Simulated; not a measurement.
# BiPd2CoRbClO4, r2SCAN +U: a self-consistent calculation at fixed positions

Program: an electronic-structure code (development build), plane waves with its own PAW datasets. The cell is a stack of two films. It was generated, and needn't be a real material.

## Input

Lengths are in Å, energies in eV and positions fractional. Keys for the starting density, mixing and convergence are left out.

```yaml
crystal:
  lattice:
    - [5.004578, 0.063956, -0.086892]
    - [2.557676, 4.433985, -0.056276]
    - [-0.154425, -0.02633, 9.055146]
  atoms:
    - { symbol: Bi, position: [0.835737, 0.295328, 0.047859], spin: 0.0 }
    - { symbol: Pd, position: [0.17705, 0.600449, 0.123498], spin: 1.0 }
    - { symbol: Pd, position: [0.845019, 0.264235, 0.315546], spin: 1.0 }
    - { symbol: Co, position: [0.48268, 0.974666, 0.225081], spin: 3.0 }
    - { symbol: Rb, position: [0.533325, 0.664773, 0.785778], spin: 0.0 }
    - { symbol: Cl, position: [0.877381, 0.970319, 0.491298], spin: 0.0 }
    - { symbol: O, position: [0.031687, 0.145906, 0.574305], spin: 0.0 }
    - { symbol: O, position: [0.015176, 0.655402, 0.56858], spin: 0.0 }
    - { symbol: O, position: [0.524091, 0.168503, 0.580607], spin: 0.0 }
    - { symbol: O, position: [0.221096, 0.29432, 0.858208], spin: 0.0 }
kpoints:
  mp_grid: { grid: [4, 4, 2], shift: [0.5, 0.5, 0.0] }
magnetization:
  spin_polarized: true
scf:
  occupations: { method: fermi_dirac }
hamiltonian:
  pseudopotentials: { kind: paw }
  xc: r2scan
  hubbard:
    projectors: all-electron-ortho-atomic
    sites: [{ species: Co, l: d, u_eff: 5.54 }]
basis:
  ecutwfc: 500
```

## Result

- Free energy: -38134.2781 eV per cell, -3813.4278 eV per atom (its zero depends on the PAW datasets)
- Energy extrapolated to zero smearing: -38134.2209 eV per cell
- Valence electrons: 108
- k-points at the start of the run: 16
- Spin: collinear
- Total spin moment of the cell: about 3.0 μB

Electrons near each atom are the smooth valence density's integral over a sphere (radii in Å: Bi 1.40, Pd 1.40, Co 1.39, Rb 1.40, Cl 1.28, O 0.95). The spheres may overlap, only waves up to 11 Å⁻¹ are summed, and the values aren't ionic charges. The spin moments are the program's own, from other spheres that don't overlap.

| Atom | Electrons | Spin moment, μB |
|---|---|---|
| Bi 1 | 12.86 | 0.00 |
| Pd 2 | 17.05 | 0.08 |
| Pd 3 | 17.45 | -0.01 |
| Co 4 | 15.92 | 2.00 |
| Rb 5 | 7.50 | 0.00 |
| Cl 6 | 7.77 | 0.00 |
| O 7 | 5.66 | 0.01 |
| O 8 | 5.70 | 0.00 |
| O 9 | 5.51 | 0.02 |
| O 10 | 5.30 | 0.90 |

Eigenvalues of the Hubbard occupation matrices (spin up; spin down):

- Co 4 3d: 0.98 0.98 0.99 0.99 1.00; 0.01 0.01 0.96 0.97 0.98

Long-wave Fourier components of the smooth valence density, as its integral over the cell times exp(-iG·r), in electrons:

| h k l | d, Å | Re | Im |
|---|---|---|---|
| 0 0 1 | 9.051 | 4.50 | -27.7 |
| 0 0 2 | 4.526 | -7.22 | -19.1 |
| 0 1 0 | 4.401 | 1.18 | -17.4 |
| 1 1 0 | 4.396 | 4.27 | -3.05 |
| 1 0 0 | 4.302 | 9.08 | 4.94 |
| 1 1 -1 | 4.006 | -0.14 | 0.49 |
| 0 1 -1 | 3.966 | -9.88 | 9.98 |
| 0 1 1 | 3.950 | -22.2 | -3.18 |
| 1 0 -1 | 3.927 | -10.3 | -8.59 |
| 1 1 1 | 3.905 | -3.18 | -6.16 |
| 1 0 1 | 3.845 | 1.64 | -12.5 |
| 1 1 -2 | 3.206 | -6.95 | 9.49 |
| 0 1 -2 | 3.163 | -18.1 | -6.26 |
| 1 0 -2 | 3.161 | 31.7 | 4.77 |

This state isn't known to be the ground state.
